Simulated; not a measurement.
# NiMn3N, a composed functional: a self-consistent calculation at fixed positions

Program: an electronic-structure code (development build), plane waves with its own PAW datasets. The cell is a known structure type with other elements put in, at an estimated volume. It was generated, and needn't be a real material.

## Input

Lengths are in Å, energies in eV and positions fractional. Keys for the starting density, mixing and convergence are left out.

```yaml
crystal:
  lattice:
    - [3.8924, 0.0, 0.0]
    - [0.0, 3.8924, 0.0]
    - [0.0, 0.0, 3.8924]
  atoms:
    - { symbol: Ni, position: [0.0, 0.0, 0.0], spin: 2.0 }
    - { symbol: Mn, position: [0.0, 0.5, 0.5], spin: -4.5 }
    - { symbol: Mn, position: [0.5, 0.0, 0.5], spin: 4.5 }
    - { symbol: Mn, position: [0.5, 0.5, 0.0], spin: -4.5 }
    - { symbol: "N", position: [0.5, 0.5, 0.5] }
kpoints:
  mp_grid: { grid: [3, 3, 3], shift: [0, 0, 0] }
magnetization:
  spin_polarized: true
scf:
  occupations: { method: gaussian, width: 0.0132 }
hamiltonian:
  pseudopotentials: { kind: paw }
  xc: { exchange: pbe, correlation: pbe, exx: { coeff: 0.229 } }
basis:
  ecutwfc: 420
```

## Result

The hybrid ran on the mesh above. Its free energy and density were then corrected to a 5×5×5 mesh, by adding the change that a PBE run showed between the two meshes.

- Free energy: -17917.7102 eV per cell, -3583.5420 eV per atom (its zero depends on the PAW datasets)
- Valence electrons: 68
- Spin: collinear
- Total spin moment of the cell: about -3.2 μB

Electrons near each atom are the smooth valence density's integral over a sphere (radii in Å: Ni 1.38, Mn 1.40, N 1.02). The spheres may overlap, only waves up to 11 Å⁻¹ are summed, and the values aren't ionic charges. The spin moments are the program's own, from other spheres that don't overlap.

| Atom | Electrons | Spin moment, μB |
|---|---|---|
| Ni 1 | 17.59 | 0.67 |
| Mn 2 | 14.83 | -3.41 |
| Mn 3 | 14.84 | 3.29 |
| Mn 4 | 14.83 | -3.41 |
| N 5 | 5.29 | 0.03 |

Long-wave Fourier components of the smooth valence density, as its integral over the cell times exp(-iG·r), in electrons:

| h k l | d, Å | Re | Im |
|---|---|---|---|
| 0 0 1 | 3.892 | -0.63 | 0.00 |
| 0 1 0 | 3.892 | -0.62 | 0.00 |
| 1 0 0 | 3.892 | -0.63 | 0.00 |
| 0 1 1 | 2.752 | 6.38 | 0.00 |
| 0 1 -1 | 2.752 | 6.38 | 0.00 |
| 1 0 1 | 2.752 | 6.40 | 0.00 |
| 1 0 -1 | 2.752 | 6.42 | 0.00 |
| 1 1 0 | 2.752 | 6.38 | 0.00 |
| 1 -1 0 | 2.752 | 6.38 | 0.00 |
| 1 1 1 | 2.247 | 34.0 | 0.00 |
| 1 1 -1 | 2.247 | 34.0 | 0.00 |
| 1 -1 1 | 2.247 | 34.0 | 0.00 |
| 1 -1 -1 | 2.247 | 34.0 | 0.00 |
| 0 0 2 | 1.946 | 34.3 | 0.00 |

This state isn't known to be the ground state.
